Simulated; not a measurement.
# Fe2K2S4, r2SCAN: a self-consistent calculation at fixed positions

Program: an electronic-structure code (development build), plane waves with its own PAW datasets. The cell matches entry 1008338 of the Crystallography Open Database, at 0.976 times its volume per atom.

## Input

Lengths are in Å, energies in eV and positions fractional. Keys for the starting density, mixing and convergence are left out.

```yaml
crystal:
  lattice:
    - [3.5130585, 5.60532188, 0.0]
    - [3.5130585, -5.60532188, 0.0]
    - [2.10755739, 0.0, -4.91730991]
  atoms:
    - { symbol: Fe, position: [0.99668, 0.00332, 0.75] }
    - { symbol: Fe, position: [0.00332, 0.99668, 0.25] }
    - { symbol: K, position: [0.3572, 0.6428, 0.75] }
    - { symbol: K, position: [0.6428, 0.3572, 0.25] }
    - { symbol: S, position: [0.3058, 0.0862, 0.8932] }
    - { symbol: S, position: [0.9138, 0.6942, 0.6068] }
    - { symbol: S, position: [0.6942, 0.9138, 0.1068] }
    - { symbol: S, position: [0.0862, 0.3058, 0.3932] }
kpoints:
  mp_grid: { grid: [3, 3, 4], shift: [0.0, 0.0, 0.0] }
magnetization:
  spin_polarized: true
scf:
  occupations: { method: fermi_dirac }
hamiltonian:
  pseudopotentials: { kind: paw }
  xc: r2scan
basis:
  ecutwfc: 500
```

## Result

- Free energy: -15688.3244 eV per cell, -1961.0406 eV per atom (its zero depends on the PAW datasets)
- Energy extrapolated to zero smearing: -15688.3238 eV per cell
- Valence electrons: 74
- k-points at the start of the run: 19 (the crystal's symmetry wasn't imposed)
- Spin: collinear
- Total spin moment of the cell: about 0.0 μB

Electrons near each atom are the smooth valence density's integral over a sphere (radii in Å: Fe 1.40, K 1.40, S 1.32). The spheres may overlap, only waves up to 11 Å⁻¹ are summed, and the values aren't ionic charges. The spin moments are the program's own, from other spheres that don't overlap.

| Atom | Electrons | Spin moment, μB |
|---|---|---|
| Fe 1 | 15.95 | 3.18 |
| Fe 2 | 15.95 | -3.18 |
| K 3 | 7.82 | 0.00 |
| K 4 | 7.82 | 0.00 |
| S 5 | 5.44 | 0.00 |
| S 6 | 5.44 | 0.00 |
| S 7 | 5.44 | 0.00 |
| S 8 | 5.44 | 0.00 |

Long-wave Fourier components of the smooth valence density, as its integral over the cell times exp(-iG·r), in electrons:

| h k l | d, Å | Re | Im |
|---|---|---|---|
| 1 -1 0 | 5.605 | 28.9 | 0.00 |
| 0 1 0 | 5.596 | 24.3 | 0.00 |
| 1 0 0 | 5.596 | 24.3 | 0.00 |
| 0 1 1 | 4.542 | -3.99 | 0.00 |
| 1 0 1 | 4.542 | 3.99 | 0.00 |
| 1 -1 1 | 3.696 | -3.87 | 0.00 |
| 1 -1 -1 | 3.696 | 3.87 | 0.00 |
| 1 -2 0 | 3.234 | 31.1 | 0.00 |
| 2 -1 0 | 3.234 | 31.1 | 0.00 |
| 1 1 0 | 3.229 | 25.1 | 0.00 |
| 0 1 -1 | 3.193 | 14.9 | 0.00 |
| 1 0 -1 | 3.193 | -14.9 | 0.00 |
| 1 -2 -1 | 2.986 | 1.92 | 0.00 |
| 2 -1 1 | 2.986 | -1.92 | 0.00 |

This state isn't known to be the ground state.
